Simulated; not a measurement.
# La6C4Ge6, r2SCAN: a self-consistent calculation at fixed positions

Program: an electronic-structure code (development build), plane waves with its own PAW datasets. The cell is a known structure type with other elements put in, then strained and with its atoms displaced. It was generated, and needn't be a real material.

## Input

Lengths are in Å, energies in eV and positions fractional. Keys for the starting density, mixing and convergence are left out.

```yaml
crystal:
  lattice:
    - [0.024567, 3.961102, 0.00192]
    - [8.27817, -1.928962, -0.003441]
    - [1.418707, 0.00406, -9.795049]
  atoms:
    - { symbol: La, position: [0.401191, 0.770796, 0.495306] }
    - { symbol: La, position: [0.624497, 0.237849, 0.50744] }
    - { symbol: La, position: [0.686162, 0.370632, 0.851471] }
    - { symbol: La, position: [0.329579, 0.636345, 0.146158] }
    - { symbol: La, position: [0.464408, 0.93448, 0.83776] }
    - { symbol: La, position: [0.536433, 0.061399, 0.16583] }
    - { symbol: C, position: [0.769407, 0.543605, 0.606449] }
    - { symbol: C, position: [0.219207, 0.444189, 0.389616] }
    - { symbol: Ge, position: [0.082766, 0.139895, 0.951892] }
    - { symbol: Ge, position: [0.921158, 0.855197, 0.0403] }
    - { symbol: C, position: [0.282318, 0.596094, 0.87295] }
    - { symbol: C, position: [0.69833, 0.399076, 0.132004] }
    - { symbol: Ge, position: [0.97675, 0.950449, 0.620522] }
    - { symbol: Ge, position: [0.016272, 0.04367, 0.380927] }
    - { symbol: Ge, position: [0.112266, 0.195697, 0.716661] }
    - { symbol: Ge, position: [0.909064, 0.808762, 0.273765] }
kpoints:
  mp_grid: { grid: [5, 3, 2], shift: [0.0, 0.5, 0.5] }
magnetization:
  spin_polarized: false
scf:
  occupations: { method: fermi_dirac }
  lower_state_search: "off"
hamiltonian:
  pseudopotentials: { kind: paw }
  xc: r2scan
basis:
  ecutwfc: 500
```

## Result

- Free energy: -64401.2509 eV per cell, -4025.0782 eV per atom (its zero depends on the PAW datasets)
- Energy extrapolated to zero smearing: -64401.0460 eV per cell
- Valence electrons: 166
- k-points at the start of the run: 15
- Spin: not polarised

Electrons near each atom are the smooth valence density's integral over a sphere (radii in Å: La 1.40, C 1.06, Ge 1.40). The spheres may overlap, only waves up to 11 Å⁻¹ are summed, and the values aren't ionic charges.

| Atom | Electrons |
|---|---|
| La 1 | 8.33 |
| La 2 | 8.34 |
| La 3 | 8.35 |
| La 4 | 8.37 |
| La 5 | 8.47 |
| La 6 | 8.45 |
| C 7 | 3.20 |
| C 8 | 3.19 |
| Ge 9 | 13.56 |
| Ge 10 | 13.60 |
| C 11 | 3.24 |
| C 12 | 3.21 |
| Ge 13 | 13.44 |
| Ge 14 | 13.45 |
| Ge 15 | 13.54 |
| Ge 16 | 13.59 |

Long-wave Fourier components of the smooth valence density, as its integral over the cell times exp(-iG·r), in electrons:

| h k l | d, Å | Re | Im |
|---|---|---|---|
| 0 0 1 | 9.795 | 3.05 | 0.57 |
| 0 1 0 | 8.204 | 44.3 | 0.68 |
| 0 1 1 | 6.787 | 21.6 | 1.09 |
| 0 1 -1 | 5.887 | -27.3 | 1.71 |
| 0 0 2 | 4.897 | 4.05 | -0.48 |
| 0 1 2 | 4.499 | 14.1 | 0.88 |
| 0 2 0 | 4.102 | -0.95 | 2.39 |
| 0 2 1 | 3.994 | -1.03 | -1.07 |
| 0 1 -2 | 3.962 | -6.59 | 0.05 |
| 1 0 0 | 3.861 | 33.1 | 0.01 |
| 1 -1 0 | 3.839 | 35.4 | -0.82 |
| 1 0 1 | 3.633 | 5.84 | -0.73 |
| 1 -1 -1 | 3.617 | 3.19 | -1.65 |
| 0 2 -1 | 3.604 | -5.79 | -0.62 |

This state isn't known to be the ground state.
